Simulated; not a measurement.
# La4Ge4Ti4, a composed functional: a self-consistent calculation at fixed positions

Program: an electronic-structure code (development build), plane waves with its own PAW datasets. The cell is disordered. It was generated, and needn't be a real material.

## Input

Lengths are in Å, energies in eV and positions fractional. Keys for the starting density, mixing and convergence are left out.

```yaml
crystal:
  lattice:
    - [6.071299, 1.507472, -0.451252]
    - [-0.396898, 5.916259, -0.049143]
    - [-0.015163, 0.34174, 8.001768]
  atoms:
    - { symbol: La, position: [0.05567, 0.349363, 0.322909] }
    - { symbol: La, position: [0.318118, 0.683037, 0.772433] }
    - { symbol: La, position: [0.563083, 0.126164, 0.668252] }
    - { symbol: La, position: [0.048597, 0.239957, 0.746736] }
    - { symbol: Ge, position: [0.635648, 0.690785, 0.516336] }
    - { symbol: Ge, position: [0.736012, 0.043793, 0.034348] }
    - { symbol: Ge, position: [0.849191, 0.966564, 0.412382] }
    - { symbol: Ge, position: [0.383206, 0.27425, 0.001532] }
    - { symbol: Ti, position: [0.115729, 0.787713, 0.11487] }
    - { symbol: Ti, position: [0.774455, 0.584292, 0.967524] }
    - { symbol: Ti, position: [0.463914, 0.981919, 0.26079] }
    - { symbol: Ti, position: [0.537871, 0.489865, 0.245875] }
kpoints:
  mp_grid: { grid: [3, 3, 3], shift: [0.0, 0.0, 0.5] }
magnetization:
  spin_polarized: false
scf:
  occupations: { method: fermi_dirac }
  lower_state_search: "off"
hamiltonian:
  pseudopotentials: { kind: paw }
  xc:
    exchange: { pbe: { weight: 1.0, kappa: 0.94, mu: 0.2342 } }
    correlation: lda
basis:
  ecutwfc: 420
```

## Result

- Free energy: -52799.8660 eV per cell, -4399.9888 eV per atom (its zero depends on the PAW datasets)
- Energy extrapolated to zero smearing: -52799.5748 eV per cell
- Valence electrons: 148
- k-points at the start of the run: 14
- Spin: not polarised

Electrons near each atom are the smooth valence density's integral over a sphere (radii in Å: La 1.40, Ge 1.40, Ti 1.40). The spheres may overlap, only waves up to 11 Å⁻¹ are summed, and the values aren't ionic charges.

| Atom | Electrons |
|---|---|
| La 1 | 8.35 |
| La 2 | 8.39 |
| La 3 | 8.47 |
| La 4 | 8.45 |
| Ge 5 | 13.20 |
| Ge 6 | 13.15 |
| Ge 7 | 13.10 |
| Ge 8 | 13.27 |
| Ti 9 | 10.81 |
| Ti 10 | 10.76 |
| Ti 11 | 10.98 |
| Ti 12 | 10.88 |

Long-wave Fourier components of the smooth valence density, as its integral over the cell times exp(-iG·r), in electrons:

| h k l | d, Å | Re | Im |
|---|---|---|---|
| 0 0 1 | 7.984 | 12.8 | -17.3 |
| 1 0 0 | 6.159 | -17.8 | 17.6 |
| 0 1 0 | 5.831 | 9.46 | 1.17 |
| 1 0 -1 | 5.052 | -5.55 | -12.4 |
| 0 1 1 | 4.817 | 0.32 | -16.6 |
| 1 0 1 | 4.718 | 3.48 | -7.68 |
| 1 1 0 | 4.670 | -5.88 | 10.7 |
| 0 1 -1 | 4.608 | -9.58 | -3.90 |
| 1 1 -1 | 4.061 | -4.88 | 20.1 |
| 1 1 1 | 4.003 | 9.04 | 14.7 |
| 0 0 2 | 3.992 | 10.5 | -0.71 |
| 1 -1 0 | 3.901 | 13.5 | 8.38 |
| 1 -1 -1 | 3.615 | -5.07 | -17.3 |
| 1 0 -2 | 3.463 | 7.42 | 18.4 |

This state isn't known to be the ground state.
